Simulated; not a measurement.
# Cu5Y, PBE0: a self-consistent calculation at fixed positions

Program: an electronic-structure code (development build), plane waves with its own PAW datasets. The cell is strained, with displaced atoms. It was generated, and needn't be a real material.

## Input

Lengths are in Å, energies in eV and positions fractional. Keys for the starting density, mixing and convergence are left out.

```yaml
crystal:
  lattice:
    - [2.559186, 4.518547, -0.079601]
    - [-2.54517, 4.510455, 0.037538]
    - [-0.096762, -0.02006, 4.220457]
  atoms:
    - { symbol: Cu, position: [0.332036, 0.320598, 0.978428], spin: 1.0 }
    - { symbol: Cu, position: [0.66681, 0.657769, 0.014674], spin: 1.0 }
    - { symbol: Cu, position: [0.513538, 0.488092, 0.485086], spin: 1.0 }
    - { symbol: Cu, position: [0.489697, 0.98822, 0.518442], spin: 1.0 }
    - { symbol: Cu, position: [0.008861, 0.50865, 0.506964], spin: 1.0 }
    - { symbol: "Y", position: [0.001286, 0.015251, 0.987636] }
kpoints:
  mp_grid: { grid: [2, 2, 3], shift: [0, 0, 0] }
magnetization:
  spin_polarized: true
scf:
  occupations: { method: fermi_dirac }
hamiltonian:
  pseudopotentials: { kind: paw }
  xc: pbe0
basis:
  ecutwfc: 420
```

## Result

The hybrid ran on the mesh above. Its free energy and density were then corrected to a 4×4×4 mesh, by adding the change that a PBE run showed between the two meshes.

- Free energy: -36972.9702 eV per cell, -6162.1617 eV per atom (its zero depends on the PAW datasets)
- Valence electrons: 106
- k-points at the start of the run: 8
- Spin: collinear
- Total spin moment of the cell: about 0.2 μB

Electrons near each atom are the smooth valence density's integral over a sphere (radii in Å: Cu 1.40, Y 1.40). The spheres may overlap, only waves up to 11 Å⁻¹ are summed, and the values aren't ionic charges. The spin moments are the program's own, from other spheres that don't overlap.

| Atom | Electrons | Spin moment, μB |
|---|---|---|
| Cu 1 | 18.63 | 0.01 |
| Cu 2 | 18.64 | 0.01 |
| Cu 3 | 18.61 | 0.02 |
| Cu 4 | 18.67 | 0.01 |
| Cu 5 | 18.66 | 0.02 |
| Y 6 | 8.68 | 0.01 |

Long-wave Fourier components of the smooth valence density, as its integral over the cell times exp(-iG·r), in electrons:

| h k l | d, Å | Re | Im |
|---|---|---|---|
| 1 1 0 | 4.514 | -26.3 | -2.69 |
| 1 0 0 | 4.446 | -25.8 | -0.71 |
| 0 1 0 | 4.435 | -25.7 | -0.95 |
| 0 0 1 | 4.217 | -9.36 | 2.36 |
| 1 0 -1 | 3.130 | 2.17 | 0.06 |
| 0 1 1 | 3.111 | 8.51 | 0.54 |
| 1 1 -1 | 3.096 | 7.43 | 2.74 |
| 1 1 1 | 3.067 | 2.04 | -4.99 |
| 0 1 -1 | 3.004 | 2.86 | -4.90 |
| 1 0 1 | 2.994 | 8.30 | 0.90 |
| 2 1 0 | 2.595 | 17.6 | 7.86 |
| 1 2 0 | 2.589 | 17.6 | -3.00 |
| 1 -1 0 | 2.550 | 17.3 | -3.38 |
| 2 2 0 | 2.257 | 28.5 | -1.99 |

This state isn't known to be the ground state.
